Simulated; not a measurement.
# Ba2Ti2O6, PBE +U: a self-consistent calculation at fixed positions

Program: an electronic-structure code (development build), plane waves with its own PAW datasets. The cell matches entry 1559963 of the Crystallography Open Database, at 1.042 times its volume per atom.

## Input

Lengths are in Å, energies in eV and positions fractional. Keys for the starting density, mixing and convergence are left out.

```yaml
crystal:
  lattice:
    - [8.18192395, 0.0, 0.0]
    - [0.0, 4.09096197, 0.0]
    - [0.0, 0.0, 4.09096197]
  atoms:
    - { symbol: Ba, position: [0.0, 0.0, 0.0] }
    - { symbol: Ba, position: [0.5, 0.0, 0.0] }
    - { symbol: Ti, position: [0.25, 0.5, 0.5] }
    - { symbol: Ti, position: [0.75, 0.5, 0.5] }
    - { symbol: O, position: [0.25, 0.5, 0.0] }
    - { symbol: O, position: [0.75, 0.5, 0.0] }
    - { symbol: O, position: [0.0, 0.5, 0.5] }
    - { symbol: O, position: [0.5, 0.5, 0.5] }
    - { symbol: O, position: [0.25, 0.0, 0.5] }
    - { symbol: O, position: [0.75, 0.0, 0.5] }
kpoints:
  mp_grid: { grid: [3, 5, 5], shift: [0.0, 0.0, 0.0] }
magnetization:
  spin_polarized: false
scf:
  occupations: { method: fermi_dirac }
hamiltonian:
  pseudopotentials: { kind: paw }
  xc: pbe
  hubbard:
    projectors: all-electron-ortho-atomic
    sites: [{ species: Ti, l: d, u: 5.3, j: 0.55 }]
basis:
  ecutwfc: 420
```

## Result

- Free energy: -20310.8369 eV per cell, -2031.0837 eV per atom (its zero depends on the PAW datasets)
- Energy extrapolated to zero smearing: -20310.8368 eV per cell
- Valence electrons: 80
- k-points at the start of the run: 12
- Spin: not polarised

Electrons near each atom are the smooth valence density's integral over a sphere (radii in Å: Ba 1.40, Ti 1.40, O 0.95). The spheres may overlap, only waves up to 11 Å⁻¹ are summed, and the values aren't ionic charges.

| Atom | Electrons |
|---|---|
| Ba 1 | 7.41 |
| Ba 2 | 7.41 |
| Ti 3 | 11.24 |
| Ti 4 | 11.24 |
| O 5 | 5.69 |
| O 6 | 5.69 |
| O 7 | 5.69 |
| O 8 | 5.69 |
| O 9 | 5.69 |
| O 10 | 5.69 |

Eigenvalues of the Hubbard occupation matrices (for one spin):

- Ti 3 3d: 0.16 0.16 0.16 0.28 0.28
- Ti 4 3d: 0.16 0.16 0.16 0.28 0.28

Long-wave Fourier components of the smooth valence density, as its integral over the cell times exp(-iG·r), in electrons:

| h k l | d, Å | Re | Im |
|---|---|---|---|
| 2 0 0 | 4.091 | -16.9 | 0.00 |
| 0 0 1 | 4.091 | -16.9 | 0.00 |
| 0 1 0 | 4.091 | -16.9 | 0.00 |
| 2 0 1 | 2.893 | 11.2 | 0.00 |
| 2 0 -1 | 2.893 | 11.2 | 0.00 |
| 2 1 0 | 2.893 | 11.2 | 0.00 |
| 2 -1 0 | 2.893 | 11.2 | 0.00 |
| 0 1 1 | 2.893 | 11.2 | 0.00 |
| 0 1 -1 | 2.893 | 11.2 | 0.00 |
| 2 1 1 | 2.362 | 14.8 | 0.00 |
| 2 1 -1 | 2.362 | 14.8 | 0.00 |
| 2 -1 1 | 2.362 | 14.8 | 0.00 |
| 2 -1 -1 | 2.362 | 14.8 | 0.00 |
| 4 0 0 | 2.046 | 30.6 | 0.00 |

This state isn't known to be the ground state.
